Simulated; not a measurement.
# SmPd2Ga2, a composed functional: a self-consistent calculation at fixed positions

Program: an electronic-structure code (development build), plane waves with its own PAW datasets. The cell matches entry 4312427 of the Crystallography Open Database, at 1.032 times its volume per atom.

## Input

Lengths are in Å, energies in eV and positions fractional. Keys for the starting density, mixing and convergence are left out.

```yaml
crystal:
  lattice:
    - [0.0, 4.261744, 0.0]
    - [4.261744, 0.0, 0.0]
    - [2.130872, 2.130872, -5.262248]
  atoms:
    - { symbol: Sm, position: [0.0, 0.0, 0.0] }
    - { symbol: Pd, position: [0.75, 0.25, 0.5] }
    - { symbol: Pd, position: [0.25, 0.75, 0.5] }
    - { symbol: Ga, position: [0.3814, 0.3814, 0.2372] }
    - { symbol: Ga, position: [0.6186, 0.6186, 0.7628] }
kpoints:
  mp_grid: { grid: [5, 5, 4], shift: [0.5, 0.5, 0.0] }
magnetization:
  spin_polarized: false
scf:
  occupations: { method: fermi_dirac, width: 0.0254 }
  lower_state_search: "off"
hamiltonian:
  pseudopotentials: { kind: paw }
  xc:
    exchange: { pbe: { weight: 1.0, kappa: 0.883, mu: 0.2787 } }
    correlation: lda
basis:
  ecutwfc: 420
```

## Result

- Free energy: -30213.7432 eV per cell, -6042.7486 eV per atom (its zero depends on the PAW datasets)
- Energy extrapolated to zero smearing: -30213.7330 eV per cell
- Valence electrons: 78
- k-points at the start of the run: 33
- Spin: not polarised

Electrons near each atom are the smooth valence density's integral over a sphere (radii in Å: Sm 1.40, Pd 1.40, Ga 1.40). The spheres may overlap, only waves up to 11 Å⁻¹ are summed, and the values aren't ionic charges.

| Atom | Electrons |
|---|---|
| Sm 1 | 13.68 |
| Pd 2 | 17.46 |
| Pd 3 | 17.46 |
| Ga 4 | 12.34 |
| Ga 5 | 12.34 |

Long-wave Fourier components of the smooth valence density, as its integral over the cell times exp(-iG·r), in electrons:

| h k l | d, Å | Re | Im |
|---|---|---|---|
| 0 0 1 | 5.262 | -16.6 | 0.00 |
| 0 1 0 | 3.950 | -4.42 | 0.00 |
| 0 1 1 | 3.950 | -4.42 | 0.00 |
| 1 0 0 | 3.950 | -4.42 | 0.00 |
| 1 0 1 | 3.950 | -4.42 | 0.00 |
| 1 1 1 | 3.014 | 3.49 | 0.00 |
| 1 -1 0 | 3.014 | 3.50 | 0.00 |
| 0 1 2 | 2.708 | 18.4 | 0.00 |
| 0 1 -1 | 2.708 | 18.4 | 0.00 |
| 1 0 2 | 2.708 | 18.4 | 0.00 |
| 1 0 -1 | 2.708 | 18.4 | 0.00 |
| 0 0 2 | 2.631 | 11.7 | 0.00 |
| 1 1 0 | 2.615 | 29.6 | 0.00 |
| 1 1 2 | 2.615 | 29.6 | 0.00 |

A later search on this cell and these settings reached a state 25 meV per atom lower, so the state above isn't the ground state.
